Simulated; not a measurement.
# Li3Sr4, a composed functional: a self-consistent calculation at fixed positions

Program: an electronic-structure code (development build), plane waves with its own PAW datasets. The cell is a known structure type with other elements put in, at an estimated volume. It was generated, and needn't be a real material.

## Input

Lengths are in Å, energies in eV and positions fractional. Keys for the starting density, mixing and convergence are left out.

```yaml
crystal:
  lattice:
    - [0.0, 3.844397, 0.0]
    - [6.385647, 0.0, 0.0]
    - [-3.027373, 1.922199, -6.318437]
  atoms:
    - { symbol: Li, position: [0.0, 0.0, 0.0] }
    - { symbol: Li, position: [0.263, 0.725, 0.474] }
    - { symbol: Li, position: [0.737, 0.275, 0.526] }
    - { symbol: Sr, position: [0.3635, 0.9915, 0.273] }
    - { symbol: Sr, position: [0.6365, 0.0085, 0.727] }
    - { symbol: Sr, position: [0.876, 0.444, 0.248] }
    - { symbol: Sr, position: [0.124, 0.556, 0.752] }
kpoints:
  mp_grid: { grid: [3, 2, 2], shift: [0, 0, 0] }
magnetization:
  spin_polarized: false
scf:
  occupations: { method: fermi_dirac }
hamiltonian:
  pseudopotentials: { kind: paw }
  xc:
    exchange: pbe
    correlation: pbe
    exx: [{ coeff: 0.278, omega: 0.467 }, { coeff: 0.083 }]
basis:
  ecutwfc: 420
```

## Result

The hybrid ran on the mesh above. Its free energy and density were then corrected to a 5×3×3 mesh, by adding the change that a PBE run showed between the two meshes.

- Free energy: -14791.6431 eV per cell, -2113.0919 eV per atom (its zero depends on the PAW datasets)
- Valence electrons: 49
- k-points at the start of the run: 8
- Spin: not polarised

Electrons near each atom are the smooth valence density's integral over a sphere (radii in Å: Li 1.40, Sr 1.40). The spheres may overlap, only waves up to 11 Å⁻¹ are summed, and the values aren't ionic charges.

| Atom | Electrons |
|---|---|
| Li 1 | 3.08 |
| Li 2 | 3.09 |
| Li 3 | 3.09 |
| Sr 4 | 8.28 |
| Sr 5 | 8.28 |
| Sr 6 | 8.26 |
| Sr 7 | 8.26 |

Long-wave Fourier components of the smooth valence density, as its integral over the cell times exp(-iG·r), in electrons:

| h k l | d, Å | Re | Im |
|---|---|---|---|
| 0 0 1 | 6.318 | -4.71 | 0.00 |
| 0 1 0 | 5.759 | 2.71 | 0.00 |
| 0 1 -1 | 5.639 | 4.64 | 0.00 |
| 1 0 0 | 3.678 | 2.34 | 0.00 |
| 1 0 1 | 3.678 | 2.32 | 0.00 |
| 0 1 1 | 3.559 | -1.64 | 0.00 |
| 0 1 -2 | 3.474 | 2.56 | 0.00 |
| 1 1 0 | 3.293 | -4.77 | 0.00 |
| 1 -1 1 | 3.293 | -4.78 | 0.00 |
| 0 2 -1 | 3.192 | -3.11 | 0.00 |
| 0 0 2 | 3.159 | -13.6 | 0.00 |
| 1 1 1 | 2.937 | -15.9 | 0.00 |
| 1 -1 0 | 2.937 | -15.9 | 0.00 |
| 1 1 -1 | 2.904 | 13.9 | 0.00 |

This state isn't known to be the ground state.
